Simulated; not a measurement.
# Rb2O6Cl2TbAs, PBE: a self-consistent calculation at fixed positions

Program: an electronic-structure code (development build), plane waves with its own PAW datasets. The cell is a stack of two films. It was generated, and needn't be a real material.

## Input

Lengths are in Å, energies in eV and positions fractional. Keys for the starting density, mixing and convergence are left out.

```yaml
crystal:
  lattice:
    - [4.150964, -0.049906, 0.022297]
    - [0.084783, 4.176903, 0.07081]
    - [0.069214, 0.217786, 13.133408]
  atoms:
    - { symbol: Rb, position: [0.76888, 0.590504, 0.084924] }
    - { symbol: Rb, position: [0.84273, 0.641958, 0.443743] }
    - { symbol: O, position: [0.332156, 0.750895, 0.273906] }
    - { symbol: O, position: [0.386563, 0.815192, 0.632194] }
    - { symbol: O, position: [0.313034, 0.125116, 0.13503] }
    - { symbol: O, position: [0.364604, 0.180867, 0.493708] }
    - { symbol: O, position: [0.945867, 0.140905, 0.273541] }
    - { symbol: O, position: [0.006126, 0.20559, 0.63491] }
    - { symbol: Cl, position: [0.26238, 0.080875, 0.252565] }
    - { symbol: Cl, position: [0.323845, 0.135173, 0.610716] }
    - { symbol: Tb, position: [0.838521, 0.871894, 0.861053] }
    - { symbol: As, position: [0.334809, 0.36697, 0.862216] }
kpoints:
  mp_grid: { grid: [4, 4, 2], shift: [0.5, 0.5, 0.0] }
magnetization:
  spin_polarized: false
scf:
  occupations: { method: fermi_dirac }
  lower_state_search: "off"
hamiltonian:
  pseudopotentials: { kind: paw }
  xc: pbe
basis:
  ecutwfc: 420
```

## Result

- Free energy: -26884.0632 eV per cell, -2240.3386 eV per atom (its zero depends on the PAW datasets)
- Energy extrapolated to zero smearing: -26883.6423 eV per cell
- Valence electrons: 102
- k-points at the start of the run: 16
- Spin: not polarised

Electrons near each atom are the smooth valence density's integral over a sphere (radii in Å: Rb 1.40, O 0.95, Cl 1.28, Tb 1.40, As 1.40). The spheres may overlap, only waves up to 11 Å⁻¹ are summed, and the values aren't ionic charges.

| Atom | Electrons |
|---|---|
| Rb 1 | 7.48 |
| Rb 2 | 7.47 |
| O 3 | 6.01 |
| O 4 | 6.08 |
| O 5 | 5.81 |
| O 6 | 5.83 |
| O 7 | 6.13 |
| O 8 | 6.07 |
| Cl 9 | 9.73 |
| Cl 10 | 9.89 |
| Tb 11 | 16.80 |
| As 12 | 14.05 |

Long-wave Fourier components of the smooth valence density, as its integral over the cell times exp(-iG·r), in electrons:

| h k l | d, Å | Re | Im |
|---|---|---|---|
| 0 0 1 | 13.127 | 3.67 | 8.00 |
| 0 0 2 | 6.564 | -7.75 | 9.64 |
| 0 0 3 | 4.376 | -20.2 | 23.3 |
| 0 1 0 | 4.176 | 12.6 | -4.38 |
| 1 0 0 | 4.151 | 0.70 | -11.5 |
| 0 1 1 | 4.019 | -3.99 | 3.37 |
| 1 0 1 | 3.969 | -1.46 | 6.83 |
| 1 0 -1 | 3.946 | 3.43 | 8.65 |
| 0 1 -1 | 3.941 | -4.99 | 4.46 |
| 0 1 2 | 3.578 | -17.2 | -4.30 |
| 1 0 2 | 3.525 | -12.9 | 13.3 |
| 1 0 -2 | 3.492 | 6.48 | 2.77 |
| 0 1 -2 | 3.471 | -1.64 | 5.23 |
| 0 0 4 | 3.282 | -25.0 | -9.68 |

This state isn't known to be the ground state.
